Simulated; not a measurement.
# S6Sb2In2, PBE0: a self-consistent calculation at fixed positions

Program: an electronic-structure code (development build), plane waves with its own PAW datasets. The cell is a known structure type with other elements put in, at an estimated volume. It was generated, and needn't be a real material.

## Input

Lengths are in Å, energies in eV and positions fractional. Keys for the starting density, mixing and convergence are left out.

```yaml
crystal:
  lattice:
    - [0.0, 7.141317, 0.0]
    - [4.109469, -3.570658, 4.67263]
    - [4.109469, 3.570658, -4.67263]
  atoms:
    - { symbol: S, position: [0.5, 0.3051, 0.3051] }
    - { symbol: S, position: [0.5, 0.6949, 0.6949] }
    - { symbol: Sb, position: [0.3372, 0.3372, 0.6628] }
    - { symbol: Sb, position: [0.6628, 0.6628, 0.3372] }
    - { symbol: In, position: [0.0, 0.7351, 0.7351] }
    - { symbol: In, position: [0.0, 0.2649, 0.2649] }
    - { symbol: S, position: [0.4647, 0.222, 0.778] }
    - { symbol: S, position: [0.9793, 0.222, 0.778] }
    - { symbol: S, position: [0.5353, 0.778, 0.222] }
    - { symbol: S, position: [0.0207, 0.778, 0.222] }
kpoints:
  mp_grid: { grid: [2, 2, 2], shift: [0, 0, 0] }
magnetization:
  spin_polarized: false
scf:
  occupations: { method: fermi_dirac, width: 0.0159 }
hamiltonian:
  pseudopotentials: { kind: paw }
  xc: pbe0
basis:
  ecutwfc: 420
```

## Result

The hybrid ran on the mesh above. Its free energy and density were then corrected to a 3×3×3 mesh, by adding the change that a PBE run showed between the two meshes.

- Free energy: -29590.2515 eV per cell, -2959.0252 eV per atom (its zero depends on the PAW datasets)
- Valence electrons: 92
- k-points at the start of the run: 5
- Spin: not polarised

Electrons near each atom are the smooth valence density's integral over a sphere (radii in Å: S 1.32, Sb 1.40, In 1.40). The spheres may overlap, only waves up to 11 Å⁻¹ are summed, and the values aren't ionic charges.

| Atom | Electrons |
|---|---|
| S 1 | 5.70 |
| S 2 | 5.70 |
| Sb 3 | 14.25 |
| Sb 4 | 14.25 |
| In 5 | 11.17 |
| In 6 | 11.17 |
| S 7 | 5.61 |
| S 8 | 5.61 |
| S 9 | 5.61 |
| S 10 | 5.61 |

Long-wave Fourier components of the smooth valence density, as the integral over the cell of the density times exp(-iG·r), in electrons:

| h k l | d, Å | Re | Im |
|---|---|---|---|
| 0 1 0 | 6.172 | -15.2 | 0.00 |
| 0 0 1 | 6.172 | -15.2 | 0.00 |
| 1 0 0 | 5.674 | -0.81 | 0.00 |
| 1 -1 1 | 5.674 | -0.81 | 0.00 |
| 1 0 1 | 5.391 | 26.5 | 0.00 |
| 1 -1 0 | 5.391 | 26.5 | 0.00 |
| 0 1 -1 | 4.673 | 1.54 | 0.00 |
| 0 1 1 | 4.109 | 13.2 | 0.00 |
| 2 -1 1 | 3.571 | 29.7 | 0.00 |
| 1 -2 1 | 3.531 | -8.96 | 0.00 |
| 1 1 0 | 3.531 | -8.96 | 0.00 |
| 1 -1 2 | 3.531 | -8.96 | 0.00 |
| 1 0 -1 | 3.531 | -8.96 | 0.00 |
| 1 1 1 | 3.328 | -21.1 | 0.00 |

This state isn't known to be the ground state.
